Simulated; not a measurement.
# Cu3VSe4, CAM-B3LYP: a self-consistent calculation at fixed positions

Program: an electronic-structure code (development build), plane waves with its own PAW datasets. The cell is a known structure type with other elements put in, at an estimated volume. It was generated, and needn't be a real material.

## Input

Lengths are in Å, energies in eV and positions fractional. Keys for the starting density, mixing and convergence are left out.

```yaml
crystal:
  lattice:
    - [5.733084, 0.0, 0.0]
    - [0.0, 5.733084, 0.0]
    - [0.0, 0.0, 5.733084]
  atoms:
    - { symbol: Cu, position: [0.5, 0.0, 0.0] }
    - { symbol: Cu, position: [0.0, 0.5, 0.0] }
    - { symbol: Cu, position: [0.0, 0.0, 0.5] }
    - { symbol: V, position: [0.0, 0.0, 0.0] }
    - { symbol: Se, position: [0.2426, 0.2426, 0.2426] }
    - { symbol: Se, position: [0.2426, 0.7574, 0.7574] }
    - { symbol: Se, position: [0.7574, 0.7574, 0.2426] }
    - { symbol: Se, position: [0.7574, 0.2426, 0.7574] }
kpoints:
  mp_grid: { grid: [2, 2, 2], shift: [0, 0, 0] }
magnetization:
  spin_polarized: false
scf:
  occupations: { method: fermi_dirac }
hamiltonian:
  pseudopotentials: { kind: paw }
  xc: cam_b3lyp
basis:
  ecutwfc: 420
```

## Result

The hybrid ran on the mesh above. Its free energy and density were then corrected to a 3×3×3 mesh, by adding the change that a BLYP run showed between the two meshes.

- Free energy: -44751.2336 eV per cell, -5593.9042 eV per atom (its zero depends on the PAW datasets)
- Valence electrons: 134
- k-points at the start of the run: 4
- Spin: not polarised

Electrons near each atom are the smooth valence density's integral over a sphere (radii in Å: Cu 1.40, V 1.40, Se 1.40). The spheres may overlap, only waves up to 11 Å⁻¹ are summed, and the values aren't ionic charges.

| Atom | Electrons |
|---|---|
| Cu 1 | 18.60 |
| Cu 2 | 18.60 |
| Cu 3 | 18.60 |
| V 4 | 12.12 |
| Se 5 | 15.09 |
| Se 6 | 15.09 |
| Se 7 | 15.09 |
| Se 8 | 15.09 |

Long-wave Fourier components of the smooth valence density, as its integral over the cell times exp(-iG·r), in electrons:

| h k l | d, Å | Re | Im |
|---|---|---|---|
| 0 0 1 | 5.733 | 31.3 | 0.00 |
| 0 1 0 | 5.733 | 31.3 | 0.00 |
| 1 0 0 | 5.733 | 31.3 | 0.00 |
| 0 1 1 | 4.054 | -6.36 | 0.00 |
| 0 1 -1 | 4.054 | -6.36 | 0.00 |
| 1 0 1 | 4.054 | -6.36 | 0.00 |
| 1 0 -1 | 4.054 | -6.36 | 0.00 |
| 1 1 0 | 4.054 | -6.36 | 0.00 |
| 1 -1 0 | 4.054 | -6.36 | 0.00 |
| 1 1 1 | 3.310 | -36.8 | 46.0 |
| 1 1 -1 | 3.310 | -36.8 | -46.0 |
| 1 -1 1 | 3.310 | -36.8 | -46.0 |
| 1 -1 -1 | 3.310 | -36.8 | 46.0 |
| 0 0 2 | 2.866 | 8.84 | 0.00 |

This state isn't known to be the ground state.
